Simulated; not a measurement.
# Br2N2Sc2, PBE: a self-consistent calculation at fixed positions

Program: an electronic-structure code (development build), plane waves with its own PAW datasets. The cell is a known structure type with other elements put in, then strained and with its atoms displaced. It was generated, and needn't be a real material.

## Input

Lengths are in Å, energies in eV and positions fractional. Keys for the starting density, mixing and convergence are left out.

```yaml
crystal:
  lattice:
    - [3.502863, -0.019516, 0.006177]
    - [-0.021735, 3.922233, -0.027904]
    - [0.015137, -0.061392, 8.745024]
  atoms:
    - { symbol: Br, position: [0.232196, 0.253441, 0.171702] }
    - { symbol: Br, position: [0.758383, 0.766162, 0.83436] }
    - { symbol: "N", position: [0.759664, 0.753864, 0.466519] }
    - { symbol: "N", position: [0.24414, 0.247346, 0.538178] }
    - { symbol: Sc, position: [0.771401, 0.239756, 0.392409] }
    - { symbol: Sc, position: [0.258385, 0.752561, 0.606117] }
kpoints:
  mp_grid: { grid: [5, 5, 2], shift: [0.5, 0.0, 0.0] }
magnetization:
  spin_polarized: false
scf:
  occupations: { method: fermi_dirac }
  lower_state_search: "off"
hamiltonian:
  pseudopotentials: { kind: paw }
  xc: pbe
basis:
  ecutwfc: 420
```

## Result

- Free energy: -10612.2120 eV per cell, -1768.7020 eV per atom (its zero depends on the PAW datasets)
- Energy extrapolated to zero smearing: -10612.1281 eV per cell
- Valence electrons: 46
- k-points at the start of the run: 26
- Spin: not polarised

Electrons near each atom are the smooth valence density's integral over a sphere (radii in Å: Br 1.40, N 1.02, Sc 1.40). The spheres may overlap, only waves up to 11 Å⁻¹ are summed, and the values aren't ionic charges.

| Atom | Electrons |
|---|---|
| Br 1 | 6.12 |
| Br 2 | 6.08 |
| N 3 | 4.82 |
| N 4 | 4.81 |
| Sc 5 | 10.14 |
| Sc 6 | 10.15 |

Long-wave Fourier components of the smooth valence density, as its integral over the cell times exp(-iG·r), in electrons:

| h k l | d, Å | Re | Im |
|---|---|---|---|
| 0 0 1 | 8.744 | -18.9 | -0.05 |
| 0 0 2 | 4.372 | 6.49 | 0.00 |
| 0 1 0 | 3.922 | 1.11 | -0.01 |
| 0 1 -1 | 3.597 | 13.3 | -0.15 |
| 0 1 1 | 3.560 | -14.1 | 0.22 |
| 1 0 0 | 3.503 | 1.58 | -0.05 |
| 1 0 1 | 3.255 | 3.64 | -0.81 |
| 1 0 -1 | 3.248 | -4.70 | 1.16 |
| 0 1 -2 | 2.940 | -4.46 | -0.18 |
| 0 0 3 | 2.915 | -5.40 | 0.62 |
| 0 1 2 | 2.899 | 4.75 | 0.97 |
| 1 0 2 | 2.738 | -17.9 | 1.10 |
| 1 0 -2 | 2.729 | 18.1 | -0.87 |
| 1 -1 0 | 2.627 | -0.79 | 1.67 |

This state isn't known to be the ground state.
